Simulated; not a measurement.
# Cd2Cl2O4H2Sn2Pt4, a composed functional: a self-consistent calculation at fixed positions

Program: an electronic-structure code (development build), plane waves with its own PAW datasets. The cell is a stack of two films. It was generated, and needn't be a real material.

## Input

Lengths are in Å, energies in eV and positions fractional. Keys for the starting density, mixing and convergence are left out.

```yaml
crystal:
  lattice:
    - [4.057609, 0.05908, -0.023227]
    - [1.977638, -3.39603, 0.031189]
    - [-0.114643, -0.243949, 19.706887]
  atoms:
    - { symbol: Cd, position: [0.717425, 0.313152, 0.362951] }
    - { symbol: Cd, position: [0.014086, 0.680104, 0.133643] }
    - { symbol: Cl, position: [0.698208, 0.36462, 0.055525] }
    - { symbol: Cl, position: [0.017244, 0.693542, 0.287246] }
    - { symbol: O, position: [0.348596, 0.003085, 0.412068] }
    - { symbol: O, position: [0.384349, 0.99119, 0.178599] }
    - { symbol: H, position: [0.344154, 0.040109, 0.365876] }
    - { symbol: H, position: [0.384098, 0.000112, 0.128383] }
    - { symbol: Sn, position: [0.902641, 0.008815, 0.57413] }
    - { symbol: Sn, position: [0.947588, 0.027008, 0.821252] }
    - { symbol: O, position: [0.246322, 0.378083, 0.694261] }
    - { symbol: O, position: [0.603482, 0.637987, 0.937756] }
    - { symbol: Pt, position: [0.261767, 0.324014, 0.864071] }
    - { symbol: Pt, position: [0.599567, 0.675553, 0.624035] }
    - { symbol: Pt, position: [0.281022, 0.328893, 0.542083] }
    - { symbol: Pt, position: [0.618035, 0.629169, 0.779469] }
kpoints:
  mp_grid: { grid: [5, 5, 1], shift: [0.5, 0.5, 0.0] }
magnetization:
  spin_polarized: false
scf:
  occupations: { method: fermi_dirac }
  lower_state_search: "off"
hamiltonian:
  pseudopotentials: { kind: paw }
  xc: { exchange: pbe, correlation: lyp }
basis:
  ecutwfc: 420
```

## Result

- Free energy: -83033.2806 eV per cell, -5189.5800 eV per atom (its zero depends on the PAW datasets)
- Energy extrapolated to zero smearing: -83033.2177 eV per cell
- Valence electrons: 180
- k-points at the start of the run: 13
- Spin: not polarised

Electrons near each atom are the smooth valence density's integral over a sphere (radii in Å: Cd 1.40, Cl 1.28, O 0.95, H 0.66, Sn 1.40, Pt 1.40). The spheres may overlap, only waves up to 11 Å⁻¹ are summed, and the values aren't ionic charges.

| Atom | Electrons |
|---|---|
| Cd 1 | 18.51 |
| Cd 2 | 18.51 |
| Cl 3 | 6.13 |
| Cl 4 | 6.18 |
| O 5 | 5.78 |
| O 6 | 5.72 |
| H 7 | 1.23 |
| H 8 | 1.04 |
| Sn 9 | 13.14 |
| Sn 10 | 13.22 |
| O 11 | 5.32 |
| O 12 | 5.26 |
| Pt 13 | 17.16 |
| Pt 14 | 17.12 |
| Pt 15 | 17.38 |
| Pt 16 | 17.28 |

Long-wave Fourier components of the smooth valence density, as its integral over the cell times exp(-iG·r), in electrons:

| h k l | d, Å | Re | Im |
|---|---|---|---|
| 0 0 1 | 19.701 | -15.0 | 25.8 |
| 0 0 2 | 9.851 | -10.9 | -3.30 |
| 0 0 3 | 6.567 | -26.2 | 3.69 |
| 0 0 4 | 4.925 | -49.5 | -39.2 |
| 0 0 5 | 3.940 | 21.4 | 28.4 |
| 1 0 0 | 3.535 | -2.73 | 5.95 |
| 1 0 -1 | 3.493 | 8.10 | 10.9 |
| 1 0 1 | 3.466 | 13.6 | -17.5 |
| 1 1 0 | 3.446 | -3.25 | -0.14 |
| 0 1 0 | 3.424 | -18.7 | -3.07 |
| 1 1 1 | 3.396 | 8.59 | -1.27 |
| 1 1 -1 | 3.393 | -20.2 | 9.19 |
| 0 1 1 | 3.387 | -5.56 | 8.70 |
| 0 1 -1 | 3.359 | -6.59 | 21.8 |

This state isn't known to be the ground state.
